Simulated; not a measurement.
# TeGa, a composed functional: a self-consistent calculation at fixed positions

Program: an electronic-structure code (development build), plane waves with its own PAW datasets. The cell is a known structure type with other elements put in, at an estimated volume. It was generated, and needn't be a real material.

## Input

Lengths are in Å, energies in eV and positions fractional. Keys for the starting density, mixing and convergence are left out.

```yaml
crystal:
  lattice:
    - [0.0, 3.029501, 3.029501]
    - [3.029501, 0.0, 3.029501]
    - [3.029501, 3.029501, 0.0]
  atoms:
    - { symbol: Te, position: [0.25, 0.25, 0.25] }
    - { symbol: Ga, position: [0.0, 0.0, 0.0] }
kpoints:
  mp_grid: { grid: [5, 5, 5], shift: [0.0, 0.0, 0.0] }
magnetization:
  spin_polarized: false
scf:
  occupations: { method: cold, width: 0.0257 }
  lower_state_search: "off"
hamiltonian:
  pseudopotentials: { kind: paw }
  xc: { exchange: rpbe, correlation: pbe }
basis:
  ecutwfc: 420
```

## Result

- Free energy: -10777.0392 eV per cell, -5388.5196 eV per atom (its zero depends on the PAW datasets)
- Energy extrapolated to zero smearing: -10777.0385 eV per cell
- Valence electrons: 29
- k-points at the start of the run: 10
- Spin: not polarised

Electrons near each atom are the smooth valence density's integral over a sphere (radii in Å: Te 1.40, Ga 1.40). The spheres may overlap, only waves up to 11 Å⁻¹ are summed, and the values aren't ionic charges.

| Atom | Electrons |
|---|---|
| Te 1 | 14.27 |
| Ga 2 | 12.10 |

Long-wave Fourier components of the smooth valence density, as the integral over the cell of the density times exp(-iG·r), in electrons:

| h k l | d, Å | Re | Im |
|---|---|---|---|
| 0 0 1 | 3.498 | 9.76 | -10.6 |
| 0 1 0 | 3.498 | 9.76 | -10.6 |
| 1 0 0 | 3.498 | 9.76 | -10.6 |
| 1 1 1 | 3.498 | 9.76 | 10.6 |
| 0 1 1 | 3.030 | -0.32 | 0.00 |
| 1 0 1 | 3.030 | -0.32 | 0.00 |
| 1 1 0 | 3.030 | -0.32 | 0.00 |
| 0 1 -1 | 2.142 | 13.9 | 0.00 |
| 1 0 -1 | 2.142 | 13.9 | 0.00 |
| 1 1 2 | 2.142 | 13.9 | 0.00 |
| 1 2 1 | 2.142 | 13.9 | 0.00 |
| 1 -1 0 | 2.142 | 13.9 | 0.00 |
| 2 1 1 | 2.142 | 13.9 | 0.00 |
| 0 1 2 | 1.827 | 6.41 | 5.22 |

This state isn't known to be the ground state.
